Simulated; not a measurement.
# Zr4B4S4, PBE: a self-consistent calculation at fixed positions

Program: an electronic-structure code (development build), plane waves with its own PAW datasets. The cell is a known structure type with other elements put in, then strained and with its atoms displaced. It was generated, and needn't be a real material.

## Input

Lengths are in Å, energies in eV and positions fractional. Keys for the starting density, mixing and convergence are left out.

```yaml
crystal:
  lattice:
    - [5.644394, -0.056896, -0.06217]
    - [-0.056896, 5.681606, -0.095015]
    - [-0.06217, -0.095015, 5.697669]
  atoms:
    - { symbol: Zr, position: [0.292092, 0.312195, 0.306139] }
    - { symbol: Zr, position: [0.203832, 0.689704, 0.822738] }
    - { symbol: Zr, position: [0.803338, 0.213883, 0.69827] }
    - { symbol: Zr, position: [0.691675, 0.824199, 0.183593] }
    - { symbol: B, position: [0.916414, 0.931581, 0.923864] }
    - { symbol: B, position: [0.570227, 0.072043, 0.433199] }
    - { symbol: B, position: [0.423873, 0.570296, 0.0787] }
    - { symbol: B, position: [0.079746, 0.426307, 0.56185] }
    - { symbol: S, position: [0.571473, 0.572854, 0.583157] }
    - { symbol: S, position: [0.933962, 0.424997, 0.071215] }
    - { symbol: S, position: [0.065888, 0.948439, 0.40678] }
    - { symbol: S, position: [0.443239, 0.070781, 0.92648] }
kpoints:
  mp_grid: { grid: [3, 3, 3], shift: [0.5, 0.5, 0.5] }
magnetization:
  spin_polarized: false
scf:
  occupations: { method: fermi_dirac }
  lower_state_search: "off"
hamiltonian:
  pseudopotentials: { kind: paw }
  xc: pbe
basis:
  ecutwfc: 420
```

## Result

- Free energy: -20961.4632 eV per cell, -1746.7886 eV per atom (its zero depends on the PAW datasets)
- Energy extrapolated to zero smearing: -20961.3101 eV per cell
- Valence electrons: 84
- k-points at the start of the run: 14
- Spin: not polarised

Electrons near each atom are the smooth valence density's integral over a sphere (radii in Å: Zr 1.40, B 1.15, S 1.32). The spheres may overlap, only waves up to 11 Å⁻¹ are summed, and the values aren't ionic charges.

| Atom | Electrons |
|---|---|
| Zr 1 | 10.71 |
| Zr 2 | 10.57 |
| Zr 3 | 10.63 |
| Zr 4 | 10.70 |
| B 5 | 2.88 |
| B 6 | 2.89 |
| B 7 | 3.03 |
| B 8 | 3.03 |
| S 9 | 5.37 |
| S 10 | 5.45 |
| S 11 | 5.38 |
| S 12 | 5.45 |

Long-wave Fourier components of the smooth valence density, as its integral over the cell times exp(-iG·r), in electrons:

| h k l | d, Å | Re | Im |
|---|---|---|---|
| 0 0 1 | 5.694 | 2.05 | -0.39 |
| 0 1 0 | 5.678 | -0.45 | -1.42 |
| 1 0 0 | 5.643 | -0.21 | -0.07 |
| 0 1 -1 | 4.090 | 0.50 | 10.6 |
| 1 0 -1 | 4.054 | 1.00 | -5.22 |
| 1 -1 0 | 4.044 | -1.16 | 10.2 |
| 1 0 1 | 3.964 | -1.59 | 5.42 |
| 1 1 0 | 3.962 | -0.27 | 6.97 |
| 0 1 1 | 3.955 | 0.77 | 6.86 |
| 1 1 -1 | 3.314 | -5.84 | -18.8 |
| 1 -1 1 | 3.310 | -4.80 | -19.5 |
| 1 -1 -1 | 3.285 | -7.48 | 20.9 |
| 1 1 1 | 3.194 | -3.19 | 20.7 |
| 0 0 2 | 2.847 | -7.58 | 0.75 |

This state isn't known to be the ground state.
